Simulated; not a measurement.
# Y4Zr2, PBE +U: a self-consistent calculation at fixed positions

Program: an electronic-structure code (development build), plane waves with its own PAW datasets. The cell is a known structure type with other elements put in, at an estimated volume. It was generated, and needn't be a real material.

## Input

Lengths are in Å, energies in eV and positions fractional. Keys for the starting density, mixing and convergence are left out.

```yaml
crystal:
  lattice:
    - [0.0, 4.330307, 4.330307]
    - [4.330307, 0.0, 4.330307]
    - [4.330307, 4.330307, 0.0]
  atoms:
    - { symbol: "Y", position: [0.625, 0.625, 0.625] }
    - { symbol: "Y", position: [0.125, 0.625, 0.625] }
    - { symbol: "Y", position: [0.625, 0.625, 0.125] }
    - { symbol: "Y", position: [0.625, 0.125, 0.625] }
    - { symbol: Zr, position: [0.0, 0.0, 0.0] }
    - { symbol: Zr, position: [0.25, 0.25, 0.25] }
kpoints:
  mp_grid: { grid: [4, 4, 4], shift: [0.0, 0.0, 0.0] }
magnetization:
  spin_polarized: false
scf:
  occupations: { method: gaussian, width: 0.058 }
  lower_state_search: "off"
hamiltonian:
  pseudopotentials: { kind: paw }
  xc: pbe
  hubbard:
    projectors: all-electron-ortho-atomic
    sites: [{ species: Zr, l: d, u_eff: 6.72 }]
basis:
  ecutwfc: 420
```

## Result

- Free energy: -23746.6442 eV per cell, -3957.7740 eV per atom (its zero depends on the PAW datasets)
- Energy extrapolated to zero smearing: -23746.6393 eV per cell
- Valence electrons: 68
- k-points at the start of the run: 8
- Spin: not polarised

Electrons near each atom are the smooth valence density's integral over a sphere (radii in Å: Y 1.40, Zr 1.40). The spheres may overlap, only waves up to 11 Å⁻¹ are summed, and the values aren't ionic charges.

| Atom | Electrons |
|---|---|
| Y 1 | 9.17 |
| Y 2 | 9.17 |
| Y 3 | 9.17 |
| Y 4 | 9.17 |
| Zr 5 | 9.58 |
| Zr 6 | 9.58 |

Eigenvalues of the Hubbard occupation matrices (for one spin):

- Zr 5 4d: 0.07 0.07 0.34 0.34 0.34
- Zr 6 4d: 0.07 0.07 0.34 0.34 0.34

Long-wave Fourier components of the smooth valence density, as its integral over the cell times exp(-iG·r), in electrons:

| h k l | d, Å | Re | Im |
|---|---|---|---|
| 0 0 1 | 5.000 | -2.64 | 2.64 |
| 0 1 0 | 5.000 | -2.64 | 2.64 |
| 1 0 0 | 5.000 | -2.64 | 2.64 |
| 1 1 1 | 5.000 | -2.64 | -2.64 |
| 0 1 -1 | 3.062 | 11.9 | 0.00 |
| 1 0 -1 | 3.062 | 11.9 | 0.00 |
| 1 1 2 | 3.062 | 11.9 | 0.00 |
| 1 2 1 | 3.062 | 11.9 | 0.00 |
| 1 -1 0 | 3.062 | 11.9 | 0.00 |
| 2 1 1 | 3.062 | 11.9 | 0.00 |
| 0 1 2 | 2.611 | 10.9 | 10.9 |
| 0 2 1 | 2.611 | 10.9 | 10.9 |
| 1 0 2 | 2.611 | 10.9 | 10.9 |
| 1 1 -1 | 2.611 | 10.9 | -10.9 |

A later search on this cell and these settings reached a lower state, so the state above isn't the ground state.
